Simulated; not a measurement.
# CBe, a composed functional: a self-consistent calculation at fixed positions

Program: an electronic-structure code (development build), plane waves with its own PAW datasets. The cell is a known structure type with other elements put in, at an estimated volume. It was generated, and needn't be a real material.

## Input

Lengths are in Å, energies in eV and positions fractional. Keys for the starting density, mixing and convergence are left out.

```yaml
crystal:
  lattice:
    - [0.0, 1.930787, 1.930787]
    - [1.930787, 0.0, 1.930787]
    - [1.930787, 1.930787, 0.0]
  atoms:
    - { symbol: C, position: [0.0, 0.0, 0.0] }
    - { symbol: Be, position: [0.5, 0.5, 0.5] }
kpoints:
  mp_grid: { grid: [8, 8, 8], shift: [0.0, 0.0, 0.0] }
magnetization:
  spin_polarized: false
scf:
  occupations: { method: fermi_dirac, width: 0.0243 }
  lower_state_search: "off"
hamiltonian:
  pseudopotentials: { kind: paw }
  xc: { exchange: { rpw86: 0.23, rpbe: 0.77 }, correlation: pbe }
basis:
  ecutwfc: 420
```

## Result

- Free energy: -344.0452 eV per cell, -172.0226 eV per atom (its zero depends on the PAW datasets)
- Energy extrapolated to zero smearing: -344.0444 eV per cell
- Valence electrons: 6
- k-points at the start of the run: 29
- Spin: not polarised

Electrons near each atom are the smooth valence density's integral over a sphere (radii in Å: C 1.06, Be 1.31). The spheres may overlap, only waves up to 11 Å⁻¹ are summed, and the values aren't ionic charges.

| Atom | Electrons |
|---|---|
| C 1 | 3.69 |
| Be 2 | 2.91 |

Long-wave Fourier components of the smooth valence density, as its integral over the cell times exp(-iG·r), in electrons:

| h k l | d, Å | Re | Im |
|---|---|---|---|
| 0 1 0 | 2.229 | 1.32 | 0.00 |
| 1 0 0 | 2.229 | 1.32 | 0.00 |
| 0 0 1 | 2.229 | 1.32 | 0.00 |
| 1 1 1 | 2.229 | 1.32 | 0.00 |
| 1 1 0 | 1.931 | 1.09 | 0.00 |
| 0 1 1 | 1.931 | 1.09 | 0.00 |
| 1 0 1 | 1.931 | 1.09 | 0.00 |
| 0 1 -1 | 1.365 | 0.20 | 0.00 |
| 1 0 -1 | 1.365 | 0.20 | 0.00 |
| 1 -1 0 | 1.365 | 0.20 | 0.00 |
| 1 2 1 | 1.365 | 0.20 | 0.00 |
| 2 1 1 | 1.365 | 0.20 | 0.00 |
| 1 1 2 | 1.365 | 0.20 | 0.00 |
| 0 2 1 | 1.164 | 0.13 | 0.00 |

This state isn't known to be the ground state.
